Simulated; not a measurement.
# Cr2O4, r2SCAN: a self-consistent calculation at fixed positions

Program: an electronic-structure code (development build), plane waves with its own PAW datasets. The cell is a known structure type with other elements put in, at an estimated volume. It was generated, and needn't be a real material.

## Input

Lengths are in Å, energies in eV and positions fractional. Keys for the starting density, mixing and convergence are left out.

```yaml
crystal:
  lattice:
    - [4.161354, 0.0, 0.0]
    - [0.0, 4.161354, 0.0]
    - [0.0, 0.0, 2.800674]
  atoms:
    - { symbol: Cr, position: [0.0, 0.0, 0.0], spin: 3.0 }
    - { symbol: Cr, position: [0.5, 0.5, 0.5], spin: 3.0 }
    - { symbol: O, position: [0.3053, 0.3053, 0.0] }
    - { symbol: O, position: [0.1947, 0.8053, 0.5] }
    - { symbol: O, position: [0.6947, 0.6947, 0.0] }
    - { symbol: O, position: [0.8053, 0.1947, 0.5] }
kpoints:
  mp_grid: { grid: [4, 4, 6], shift: [0.0, 0.0, 0.0] }
magnetization:
  spin_polarized: true
scf:
  occupations: { method: fermi_dirac }
hamiltonian:
  pseudopotentials: { kind: paw }
  xc: r2scan
basis:
  ecutwfc: 500
```

## Result

- Free energy: -9041.2525 eV per cell, -1506.8754 eV per atom (its zero depends on the PAW datasets)
- Energy extrapolated to zero smearing: -9041.2322 eV per cell
- Valence electrons: 52
- k-points at the start of the run: 24
- Spin: collinear
- Total spin moment of the cell: about 4.0 μB

Electrons near each atom are the smooth valence density's integral over a sphere (radii in Å: Cr 1.40, O 0.95). The spheres may overlap, only waves up to 11 Å⁻¹ are summed, and the values aren't ionic charges. The spin moments are the program's own, from other spheres that don't overlap.

| Atom | Electrons | Spin moment, μB |
|---|---|---|
| Cr 1 | 16.02 | 1.67 |
| Cr 2 | 16.02 | 1.67 |
| O 3 | 5.94 | -0.05 |
| O 4 | 5.94 | -0.05 |
| O 5 | 5.94 | -0.05 |
| O 6 | 5.94 | -0.05 |

Long-wave Fourier components of the smooth valence density, as its integral over the cell times exp(-iG·r), in electrons:

| h k l | d, Å | Re | Im |
|---|---|---|---|
| 1 1 0 | 2.942 | 20.2 | 0.00 |
| 1 -1 0 | 2.942 | 20.2 | 0.00 |
| 0 1 1 | 2.324 | 10.2 | 0.00 |
| 0 1 -1 | 2.324 | 10.2 | 0.00 |
| 1 0 1 | 2.324 | 10.2 | 0.00 |
| 1 0 -1 | 2.324 | 10.2 | 0.00 |
| 0 2 0 | 2.081 | 3.84 | 0.00 |
| 2 0 0 | 2.081 | 3.84 | 0.00 |
| 1 1 1 | 2.029 | -11.1 | 0.00 |
| 1 1 -1 | 2.029 | -11.1 | 0.00 |
| 1 -1 1 | 2.029 | 11.1 | 0.00 |
| 1 -1 -1 | 2.029 | 11.1 | 0.00 |
| 1 2 0 | 1.861 | 6.72 | 0.00 |
| 1 -2 0 | 1.861 | -6.72 | 0.00 |

This state isn't known to be the ground state.
